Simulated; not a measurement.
# Ni2C2O6F, r2SCAN: a self-consistent calculation at fixed positions

Program: an electronic-structure code (development build), plane waves with its own PAW datasets. The cell is a crystal's, with a point defect. It was generated, and needn't be a real material.

## Input

Lengths are in Å, energies in eV and positions fractional. Keys for the starting density, mixing and convergence are left out.

```yaml
crystal:
  lattice:
    - [4.987617, -0.020759, 0.003975]
    - [-2.511786, 4.306042, 0.014018]
    - [-2.495567, 1.461947, 5.327485]
  atoms:
    - { symbol: Ni, position: [0.001325, 0.973973, 0.00389] }
    - { symbol: Ni, position: [0.473241, 0.491386, 0.495395] }
    - { symbol: C, position: [0.270677, 0.757974, 0.768359] }
    - { symbol: C, position: [0.752618, 0.264366, 0.242277] }
    - { symbol: O, position: [0.977231, 0.459704, 0.758474] }
    - { symbol: O, position: [0.528533, 0.7635, 0.742154] }
    - { symbol: O, position: [0.283088, 0.042156, 0.754185] }
    - { symbol: O, position: [0.046207, 0.533833, 0.245669] }
    - { symbol: O, position: [0.451723, 0.251106, 0.240961] }
    - { symbol: O, position: [0.741295, 0.984187, 0.232689] }
    - { symbol: F, position: [0.017947, 0.772781, 0.421418] }
kpoints:
  mp_grid: { grid: [4, 4, 4], shift: [0.0, 0.5, 0.5] }
magnetization:
  spin_polarized: false
scf:
  occupations: { method: fermi_dirac }
  lower_state_search: "off"
hamiltonian:
  pseudopotentials: { kind: paw }
  xc: r2scan
basis:
  ecutwfc: 500
```

## Result

- Free energy: -16401.2418 eV per cell, -1491.0220 eV per atom (its zero depends on the PAW datasets)
- Energy extrapolated to zero smearing: -16401.0817 eV per cell
- Valence electrons: 87
- k-points at the start of the run: 32
- Spin: not polarised

Electrons near each atom are the smooth valence density's integral over a sphere (radii in Å: Ni 1.38, C 1.06, O 0.95, F 0.96). The spheres may overlap, only waves up to 11 Å⁻¹ are summed, and the values aren't ionic charges.

| Atom | Electrons |
|---|---|
| Ni 1 | 16.99 |
| Ni 2 | 16.97 |
| C 3 | 4.91 |
| C 4 | 4.63 |
| O 5 | 5.63 |
| O 6 | 5.82 |
| O 7 | 5.82 |
| O 8 | 5.77 |
| O 9 | 5.65 |
| O 10 | 5.72 |
| F 11 | 6.69 |

Long-wave Fourier components of the smooth valence density, as its integral over the cell times exp(-iG·r), in electrons:

| h k l | d, Å | Re | Im |
|---|---|---|---|
| 0 0 1 | 5.324 | -3.97 | -3.87 |
| 1 -1 -1 | 4.181 | 2.26 | 2.93 |
| 1 0 0 | 4.155 | 4.68 | -4.61 |
| 0 1 0 | 4.140 | 1.09 | 6.62 |
| 1 -1 0 | 3.802 | 17.0 | -5.70 |
| 0 1 1 | 3.795 | 20.8 | -2.04 |
| 1 0 -1 | 3.776 | 14.5 | 6.92 |
| 1 -1 -2 | 2.938 | 31.2 | -4.25 |
| 1 0 1 | 2.933 | 30.0 | -0.59 |
| 0 1 -1 | 2.914 | 32.1 | -2.52 |
| 0 0 2 | 2.662 | 0.76 | 3.30 |
| 0 1 2 | 2.572 | -4.24 | 3.29 |
| 1 -1 1 | 2.567 | -3.31 | -0.63 |
| 1 0 -2 | 2.558 | 2.09 | -5.21 |

This state isn't known to be the ground state.
